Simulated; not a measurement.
# Mn2F6, r2SCAN with spin-orbit coupling: a self-consistent calculation at fixed positions

Program: an electronic-structure code (development build), plane waves with its own PAW datasets. The cell is a known structure type with other elements put in, at an estimated volume. It was generated, and needn't be a real material.

## Input

Lengths are in Å, energies in eV and positions fractional. Keys for the starting density, mixing and convergence are left out.

```yaml
crystal:
  lattice:
    - [5.399538, 0.0, 0.0]
    - [-2.456365, 4.526898, 0.0]
    - [-2.456365, 1.597011, 4.23584]
  atoms:
    - { symbol: Mn, position: [0.0, 0.0, 0.0], spin: 4.5, spin_axis: [-0.47693, 0.31008, 0.82243] }
    - { symbol: Mn, position: [0.5, 0.5, 0.5], spin: 4.5, spin_axis: [-0.47693, 0.31008, 0.82243] }
    - { symbol: F, position: [0.75, 0.65, 0.25] }
    - { symbol: F, position: [0.75, 0.85, 0.65] }
    - { symbol: F, position: [0.75, 0.25, 0.85] }
    - { symbol: F, position: [0.25, 0.35, 0.75] }
    - { symbol: F, position: [0.25, 0.15, 0.35] }
    - { symbol: F, position: [0.25, 0.75, 0.15] }
kpoints:
  mp_grid: { grid: [4, 4, 4], shift: [0.5, 0.0, 0.0] }
magnetization:
  noncollinear: true
  spin_orbit: true
scf:
  occupations: { method: fermi_dirac, width: 0.0421 }
hamiltonian:
  pseudopotentials: { kind: paw_fr }
  xc: r2scan
basis:
  ecutwfc: 500
```

## Result

- Free energy: -12669.3122 eV per cell, -1583.6640 eV per atom (its zero depends on the PAW datasets)
- Energy extrapolated to zero smearing: -12669.3075 eV per cell
- Valence electrons: 72
- k-points at the start of the run: 32
- Spin: spinor wavefunctions
- Total spin moment of the cell: about (-3.8, 2.5, 6.6) μB

Electrons near each atom are the smooth valence density's integral over a sphere (radii in Å: Mn 1.40, F 0.96). The spheres may overlap, only waves up to 11 Å⁻¹ are summed, and the values aren't ionic charges. The spin moments are the program's own, under a smooth weight round each atom that overlaps its neighbours', so an atom can show some of a neighbour's spin and they needn't add up to the total.

| Atom | Electrons | Spin moment (x, y, z), μB |
|---|---|---|
| Mn 1 | 14.93 | -1.72, 1.12, 2.97 |
| Mn 2 | 14.93 | -1.72, 1.12, 2.97 |
| F 3 | 6.76 | -0.19, 0.12, 0.33 |
| F 4 | 6.76 | -0.19, 0.12, 0.33 |
| F 5 | 6.76 | -0.19, 0.12, 0.33 |
| F 6 | 6.76 | -0.19, 0.12, 0.33 |
| F 7 | 6.76 | -0.19, 0.12, 0.33 |
| F 8 | 6.76 | -0.19, 0.12, 0.33 |

Long-wave Fourier components of the smooth valence density, as its integral over the cell times exp(-iG·r), in electrons:

| h k l | d, Å | Re | Im |
|---|---|---|---|
| 1 -1 0 | 3.723 | 29.8 | 0.00 |
| 1 0 -1 | 3.723 | 29.8 | 0.00 |
| 0 1 1 | 3.723 | 29.8 | 0.00 |
| 1 1 0 | 2.694 | 12.6 | 0.00 |
| 1 0 1 | 2.694 | 12.6 | 0.00 |
| 2 -1 -1 | 2.694 | 12.6 | 0.00 |
| 0 1 -1 | 2.575 | 5.39 | 0.00 |
| 1 -2 -1 | 2.575 | 5.39 | 0.00 |
| 1 -1 -2 | 2.575 | 5.39 | 0.00 |
| 2 0 0 | 2.253 | -10.2 | 0.00 |
| 1 1 -1 | 2.236 | 19.0 | 0.00 |
| 1 -1 1 | 2.236 | -19.0 | 0.00 |
| 0 2 1 | 2.236 | -19.0 | 0.00 |
| 0 1 2 | 2.236 | 19.0 | 0.00 |

This state isn't known to be the ground state.
